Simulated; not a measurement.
# Rh3Ge3Gd3, PBE: a self-consistent calculation at fixed positions

Program: an electronic-structure code (development build), plane waves with its own PAW datasets. The cell is a known structure type with other elements put in, at an estimated volume. It was generated, and needn't be a real material.

## Input

Lengths are in Å, energies in eV and positions fractional. Keys for the starting density, mixing and convergence are left out.

```yaml
crystal:
  lattice:
    - [7.30487397, 0.0, 0.0]
    - [-3.65243648, 6.32620877, 0.0]
    - [0.0, 0.0, 3.75027524]
  atoms:
    - { symbol: Rh, position: [0.6667, 0.3333, 0.5] }
    - { symbol: Rh, position: [0.3333, 0.6667, 0.5] }
    - { symbol: Ge, position: [0.25849, 0.0, 0.5] }
    - { symbol: Ge, position: [0.74151, 0.74151, 0.5] }
    - { symbol: Ge, position: [0.0, 0.25849, 0.5] }
    - { symbol: Rh, position: [0.0, 0.0, 0.0] }
    - { symbol: Gd, position: [0.59265, 0.0, 0.0] }
    - { symbol: Gd, position: [0.40735, 0.40735, 0.0] }
    - { symbol: Gd, position: [0.0, 0.59265, 0.0] }
kpoints:
  mp_grid: { grid: [3, 3, 5], shift: [0.0, 0.0, 0.5] }
magnetization:
  spin_polarized: true
scf:
  occupations: { method: methfessel_paxton, width: 0.0438 }
hamiltonian:
  pseudopotentials: { kind: paw }
  xc: pbe
basis:
  ecutwfc: 420
```

## Result

- Free energy: -60098.0714 eV per cell, -6677.5635 eV per atom (its zero depends on the PAW datasets)
- Energy extrapolated to zero smearing: -60098.0709 eV per cell
- Valence electrons: 147
- k-points at the start of the run: 23 (the crystal's symmetry wasn't imposed)
- Spin: collinear
- Total spin moment of the cell: about 7.4 μB

Electrons near each atom are the smooth valence density's integral over a sphere (radii in Å: Rh 1.40, Ge 1.40, Gd 1.40). The spheres may overlap, only waves up to 11 Å⁻¹ are summed, and the values aren't ionic charges. The spin moments are the program's own, from other spheres that don't overlap.

| Atom | Electrons | Spin moment, μB |
|---|---|---|
| Rh 1 | 16.35 | 0.02 |
| Rh 2 | 16.35 | 0.02 |
| Ge 3 | 13.00 | 0.01 |
| Ge 4 | 13.01 | 0.01 |
| Ge 5 | 13.00 | 0.02 |
| Rh 6 | 16.33 | 0.05 |
| Gd 7 | 15.85 | 6.94 |
| Gd 8 | 15.85 | 6.94 |
| Gd 9 | 15.85 | -6.91 |

Long-wave Fourier components of the smooth valence density, as the integral over the cell of the density times exp(-iG·r), in electrons:

| h k l | d, Å | Re | Im |
|---|---|---|---|
| 0 1 0 | 6.326 | 0.89 | 0.00 |
| 1 0 0 | 6.326 | 0.89 | 0.00 |
| 1 -1 0 | 6.326 | 0.87 | 0.00 |
| 0 0 1 | 3.750 | -8.17 | 0.00 |
| 1 1 0 | 3.652 | 9.92 | 1.96 |
| 1 -2 0 | 3.652 | 9.92 | 1.96 |
| 2 -1 0 | 3.652 | 9.92 | -1.96 |
| 0 1 1 | 3.226 | 6.43 | 0.00 |
| 0 1 -1 | 3.226 | 6.43 | 0.00 |
| 1 0 1 | 3.226 | 6.43 | 0.00 |
| 1 0 -1 | 3.226 | 6.43 | 0.00 |
| 1 -1 1 | 3.226 | 6.44 | 0.00 |
| 1 -1 -1 | 3.226 | 6.44 | 0.00 |
| 0 2 0 | 3.163 | 9.60 | 0.00 |

This state isn't known to be the ground state.
